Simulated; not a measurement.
# Ag4Lu, a composed functional: a self-consistent calculation at fixed positions

Program: an electronic-structure code (development build), plane waves with its own PAW datasets. The cell is strained, with displaced atoms. It was generated, and needn't be a real material.

## Input

Lengths are in Å, energies in eV and positions fractional. Keys for the starting density, mixing and convergence are left out.

```yaml
crystal:
  lattice:
    - [0.007309, 0.001673, 4.165562]
    - [3.34126, -3.337579, 2.087301]
    - [3.348678, 3.352306, -2.075578]
  atoms:
    - { symbol: Ag, position: [0.416897, 0.798666, 0.6262] }
    - { symbol: Ag, position: [0.195993, 0.394053, 0.764431] }
    - { symbol: Ag, position: [0.607989, 0.206299, 0.413165] }
    - { symbol: Ag, position: [0.789158, 0.584563, 0.163095] }
    - { symbol: Lu, position: [0.022326, 0.989269, 0.00433] }
kpoints:
  mp_grid: { grid: [5, 4, 4], shift: [0.5, 0.0, 0.0] }
magnetization:
  spin_polarized: false
scf:
  occupations: { method: fermi_dirac, width: 0.0344 }
  lower_state_search: "off"
hamiltonian:
  pseudopotentials: { kind: paw }
  xc:
    exchange: { pbe: { weight: 1.0, kappa: 1.286, mu: 0.135 } }
    correlation: { pbe: { weight: 1.0, beta: 0.0433 } }
basis:
  ecutwfc: 420
```

## Result

- Free energy: -44777.4879 eV per cell, -8955.4976 eV per atom (its zero depends on the PAW datasets)
- Energy extrapolated to zero smearing: -44777.4822 eV per cell
- Valence electrons: 101
- k-points at the start of the run: 42
- Spin: not polarised

Electrons near each atom are the smooth valence density's integral over a sphere (radii in Å: Ag 1.40, Lu 1.40). The spheres may overlap, only waves up to 11 Å⁻¹ are summed, and the values aren't ionic charges.

| Atom | Electrons |
|---|---|
| Ag 1 | 18.15 |
| Ag 2 | 18.14 |
| Ag 3 | 18.11 |
| Ag 4 | 18.13 |
| Lu 5 | 22.90 |

Long-wave Fourier components of the smooth valence density, as its integral over the cell times exp(-iG·r), in electrons:

| h k l | d, Å | Re | Im |
|---|---|---|---|
| 0 0 1 | 4.742 | 5.86 | 4.78 |
| 0 1 0 | 4.721 | 3.76 | -0.50 |
| 1 1 0 | 3.542 | 5.46 | -4.62 |
| 1 0 0 | 3.538 | 3.47 | -0.43 |
| 1 1 -1 | 3.535 | 5.22 | -2.68 |
| 1 0 -1 | 3.530 | 4.24 | 2.38 |
| 0 1 -1 | 3.346 | 6.80 | 6.25 |
| 0 1 1 | 3.345 | 3.30 | 6.02 |
| 1 1 1 | 2.437 | 5.48 | -9.03 |
| 1 0 1 | 2.436 | 55.4 | -1.01 |
| 1 1 -2 | 2.430 | 55.2 | -4.08 |
| 1 2 0 | 2.430 | 56.2 | 1.38 |
| 1 0 -2 | 2.429 | 6.91 | 6.69 |
| 1 2 -1 | 2.429 | 3.69 | -0.15 |

This state isn't known to be the ground state.
